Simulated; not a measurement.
# O4Si4Dy2, PBE: a self-consistent calculation at fixed positions

Program: an electronic-structure code (development build), plane waves with its own PAW datasets. The cell is a known structure type with other elements put in, then strained and with its atoms displaced. It was generated, and needn't be a real material.

## Input

Lengths are in Å, energies in eV and positions fractional. Keys for the starting density, mixing and convergence are left out.

```yaml
crystal:
  lattice:
    - [6.00298, -0.005167, -0.005968]
    - [-0.005167, 5.930792, 0.008907]
    - [-0.003957, 0.005906, 3.952692]
  atoms:
    - { symbol: O, position: [0.159358, 0.656358, 0.494495] }
    - { symbol: O, position: [0.339701, 0.162209, 0.499648] }
    - { symbol: O, position: [0.836099, 0.345287, 0.498069] }
    - { symbol: O, position: [0.661533, 0.838399, 0.484067] }
    - { symbol: Si, position: [0.358606, 0.870736, 0.525567] }
    - { symbol: Si, position: [0.125475, 0.360719, 0.505413] }
    - { symbol: Si, position: [0.638614, 0.130657, 0.495924] }
    - { symbol: Si, position: [0.862183, 0.635013, 0.516731] }
    - { symbol: Dy, position: [0.002534, 0.001198, 0.013292] }
    - { symbol: Dy, position: [0.494748, 0.508646, 0.986032] }
kpoints:
  mp_grid: { grid: [3, 3, 5], shift: [0.5, 0.0, 0.0] }
magnetization:
  spin_polarized: false
scf:
  occupations: { method: fermi_dirac }
  lower_state_search: "off"
hamiltonian:
  pseudopotentials: { kind: paw }
  xc: pbe
basis:
  ecutwfc: 420
```

## Result

- Free energy: -26008.2379 eV per cell, -2600.8238 eV per atom (its zero depends on the PAW datasets)
- Energy extrapolated to zero smearing: -26007.5208 eV per cell
- Valence electrons: 80
- k-points at the start of the run: 23
- Spin: not polarised

Electrons near each atom are the smooth valence density's integral over a sphere (radii in Å: O 0.95, Si 1.40, Dy 1.40). The spheres may overlap, only waves up to 11 Å⁻¹ are summed, and the values aren't ionic charges.

| Atom | Electrons |
|---|---|
| O 1 | 5.90 |
| O 2 | 5.91 |
| O 3 | 5.95 |
| O 4 | 5.91 |
| Si 5 | 5.02 |
| Si 6 | 5.19 |
| Si 7 | 5.08 |
| Si 8 | 5.26 |
| Dy 9 | 18.03 |
| Dy 10 | 18.01 |

Long-wave Fourier components of the smooth valence density, as its integral over the cell times exp(-iG·r), in electrons:

| h k l | d, Å | Re | Im |
|---|---|---|---|
| 1 0 0 | 6.003 | 0.22 | -0.64 |
| 0 1 0 | 5.931 | -0.11 | 0.77 |
| 1 -1 0 | 4.223 | 21.5 | 0.99 |
| 1 1 0 | 4.215 | 21.2 | -0.84 |
| 0 0 1 | 3.953 | 3.01 | -0.07 |
| 1 0 -1 | 3.304 | -0.54 | 1.40 |
| 1 0 1 | 3.298 | 0.34 | -2.97 |
| 0 1 1 | 3.294 | 0.30 | -1.77 |
| 0 1 -1 | 3.285 | 0.15 | 3.13 |
| 2 0 0 | 3.002 | 17.1 | 0.32 |
| 0 2 0 | 2.965 | 17.5 | -1.54 |
| 1 -1 -1 | 2.891 | 30.3 | 1.24 |
| 1 1 1 | 2.884 | 31.2 | -0.27 |
| 1 1 -1 | 2.882 | 30.6 | -0.80 |

This state isn't known to be the ground state.
